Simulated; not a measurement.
# P2Cu2Ca, a composed functional: a self-consistent calculation at fixed positions

Program: an electronic-structure code (development build), plane waves with its own PAW datasets. The cell is a known structure type with other elements put in, at an estimated volume. It was generated, and needn't be a real material.

## Input

Lengths are in Å, energies in eV and positions fractional. Keys for the starting density, mixing and convergence are left out.

```yaml
crystal:
  lattice:
    - [0.0, 3.8866345, 0.0]
    - [3.8866345, 0.0, 0.0]
    - [1.94331675, 1.94331675, -5.033468]
  atoms:
    - { symbol: P, position: [0.3643, 0.3643, 0.2714] }
    - { symbol: P, position: [0.6357, 0.6357, 0.7286] }
    - { symbol: Cu, position: [0.75, 0.25, 0.5] }
    - { symbol: Cu, position: [0.25, 0.75, 0.5] }
    - { symbol: Ca, position: [0.0, 0.0, 0.0] }
kpoints:
  mp_grid: { grid: [5, 5, 4], shift: [0.5, 0.5, 0.0] }
magnetization:
  spin_polarized: false
scf:
  occupations: { method: gaussian, width: 0.0321 }
  lower_state_search: "off"
hamiltonian:
  pseudopotentials: { kind: paw }
  xc: { exchange: { pbe: 0.73, slater: 0.27 }, correlation: pbe }
basis:
  ecutwfc: 420
```

## Result

- Free energy: -16484.5812 eV per cell, -3296.9162 eV per atom (its zero depends on the PAW datasets)
- Energy extrapolated to zero smearing: -16484.5806 eV per cell
- Valence electrons: 58
- k-points at the start of the run: 33
- Spin: not polarised

Electrons near each atom are the smooth valence density's integral over a sphere (radii in Å: P 1.39, Cu 1.40, Ca 1.40). The spheres may overlap, only waves up to 11 Å⁻¹ are summed, and the values aren't ionic charges.

| Atom | Electrons |
|---|---|
| P 1 | 4.85 |
| P 2 | 4.85 |
| Cu 3 | 19.15 |
| Cu 4 | 19.15 |
| Ca 5 | 8.55 |

Long-wave Fourier components of the smooth valence density, as its integral over the cell times exp(-iG·r), in electrons:

| h k l | d, Å | Re | Im |
|---|---|---|---|
| 0 0 1 | 5.034 | -27.3 | 0.00 |
| 0 1 0 | 3.626 | 3.18 | 0.00 |
| 0 1 1 | 3.626 | 3.18 | 0.00 |
| 1 0 0 | 3.626 | 3.18 | 0.00 |
| 1 0 1 | 3.626 | 3.18 | 0.00 |
| 1 1 1 | 2.748 | -19.9 | 0.00 |
| 1 -1 0 | 2.748 | -19.8 | 0.00 |
| 0 1 -1 | 2.540 | 6.68 | 0.00 |
| 1 0 -1 | 2.540 | 6.68 | 0.00 |
| 0 1 2 | 2.540 | 6.67 | 0.00 |
| 1 0 2 | 2.540 | 6.67 | 0.00 |
| 0 0 2 | 2.517 | 29.0 | 0.00 |
| 1 1 0 | 2.412 | 30.1 | 0.00 |
| 1 1 2 | 2.412 | 30.2 | 0.00 |

This state isn't known to be the ground state.
